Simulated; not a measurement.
# BiLi, a composed functional: a self-consistent calculation at fixed positions

Program: an electronic-structure code (development build), plane waves with its own PAW datasets. The cell is a known structure type with other elements put in, at an estimated volume. It was generated, and needn't be a real material.

## Input

Lengths are in Å, energies in eV and positions fractional. Keys for the starting density, mixing and convergence are left out.

```yaml
crystal:
  lattice:
    - [3.514811, 0.0, 0.0]
    - [0.0, 3.514811, 0.0]
    - [0.0, 0.0, 3.514811]
  atoms:
    - { symbol: Bi, position: [0.5, 0.5, 0.5] }
    - { symbol: Li, position: [0.0, 0.0, 0.0] }
kpoints:
  mp_grid: { grid: [5, 5, 5], shift: [0.0, 0.0, 0.0] }
magnetization:
  spin_polarized: false
scf:
  occupations: { method: fermi_dirac }
  lower_state_search: "off"
hamiltonian:
  pseudopotentials: { kind: paw }
  xc: { exchange: r2scan, correlation: pbesol }
basis:
  ecutwfc: 500
```

## Result

- Free energy: -12631.9302 eV per cell, -6315.9651 eV per atom (its zero depends on the PAW datasets)
- Energy extrapolated to zero smearing: -12631.9168 eV per cell
- Valence electrons: 18
- k-points at the start of the run: 10
- Spin: not polarised

Electrons near each atom are the smooth valence density's integral over a sphere (radii in Å: Bi 1.40, Li 1.40). The spheres may overlap, only waves up to 11 Å⁻¹ are summed, and the values aren't ionic charges.

| Atom | Electrons |
|---|---|
| Bi 1 | 12.87 |
| Li 2 | 2.63 |

Long-wave Fourier components of the smooth valence density, as its integral over the cell times exp(-iG·r), in electrons:

| h k l | d, Å | Re | Im |
|---|---|---|---|
| 0 0 1 | 3.515 | -7.25 | 0.00 |
| 0 1 0 | 3.515 | -7.25 | 0.00 |
| 1 0 0 | 3.515 | -7.25 | 0.00 |
| 0 1 1 | 2.485 | 7.86 | 0.00 |
| 0 1 -1 | 2.485 | 7.86 | 0.00 |
| 1 0 1 | 2.485 | 7.86 | 0.00 |
| 1 0 -1 | 2.485 | 7.86 | 0.00 |
| 1 1 0 | 2.485 | 7.86 | 0.00 |
| 1 -1 0 | 2.485 | 7.86 | 0.00 |
| 1 1 1 | 2.029 | -2.98 | 0.00 |
| 1 1 -1 | 2.029 | -2.98 | 0.00 |
| 1 -1 1 | 2.029 | -2.98 | 0.00 |
| 1 -1 -1 | 2.029 | -2.98 | 0.00 |
| 0 0 2 | 1.757 | 4.73 | 0.00 |

This state isn't known to be the ground state.
